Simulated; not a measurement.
# YbOs2Si2, PBEsol: a self-consistent calculation at fixed positions

Program: an electronic-structure code (development build), plane waves with its own PAW datasets. The cell is disordered. It was generated, and needn't be a real material.

## Input

Lengths are in Å, energies in eV and positions fractional. Keys for the starting density, mixing and convergence are left out.

```yaml
crystal:
  lattice:
    - [3.885313, 0.063985, 1.003116]
    - [0.825958, 4.960485, 0.520447]
    - [-0.158915, 0.728032, 4.67028]
  atoms:
    - { symbol: Yb, position: [0.552778, 0.110054, 0.019165] }
    - { symbol: Os, position: [0.199077, 0.867399, 0.716815] }
    - { symbol: Os, position: [0.38177, 0.497634, 0.389416] }
    - { symbol: Si, position: [0.949698, 0.473059, 0.054713] }
    - { symbol: Si, position: [0.795173, 0.744778, 0.479178] }
kpoints:
  mp_grid: { grid: [5, 4, 4], shift: [0.0, 0.0, 0.0] }
magnetization:
  spin_polarized: false
scf:
  occupations: { method: tetrahedron }
  lower_state_search: "off"
hamiltonian:
  pseudopotentials: { kind: paw }
  xc: pbesol
basis:
  ecutwfc: 420
```

## Result

- Free energy: -37419.7616 eV per cell, -7483.9523 eV per atom (its zero depends on the PAW datasets)
- Valence electrons: 64
- k-points at the start of the run: 42
- Spin: not polarised

Electrons near each atom are the smooth valence density's integral over a sphere (radii in Å: Yb 1.40, Os 1.40, Si 1.40). The spheres may overlap, only waves up to 11 Å⁻¹ are summed, and the values aren't ionic charges.

| Atom | Electrons |
|---|---|
| Yb 1 | 22.30 |
| Os 2 | 14.95 |
| Os 3 | 14.95 |
| Si 4 | 3.57 |
| Si 5 | 3.86 |

Long-wave Fourier components of the smooth valence density, as its integral over the cell times exp(-iG·r), in electrons:

| h k l | d, Å | Re | Im |
|---|---|---|---|
| 0 1 0 | 4.840 | 8.96 | -1.68 |
| 0 0 1 | 4.511 | 7.56 | 0.69 |
| 1 0 0 | 3.871 | -20.2 | -9.87 |
| 0 1 1 | 3.719 | 9.98 | -2.02 |
| 1 1 0 | 3.280 | 4.86 | 17.3 |
| 1 0 1 | 3.233 | -4.60 | 20.8 |
| 1 1 1 | 3.125 | -6.18 | 14.9 |
| 0 1 -1 | 2.997 | 25.2 | -23.6 |
| 1 -1 0 | 2.818 | -12.7 | -7.62 |
| 1 0 -1 | 2.711 | -14.7 | 2.42 |
| 0 2 0 | 2.420 | 8.74 | -6.68 |
| 1 -1 1 | 2.395 | -8.83 | -12.0 |
| 1 -1 -1 | 2.386 | -24.8 | -2.20 |
| 0 2 1 | 2.352 | -9.75 | -20.2 |

This state isn't known to be the ground state.
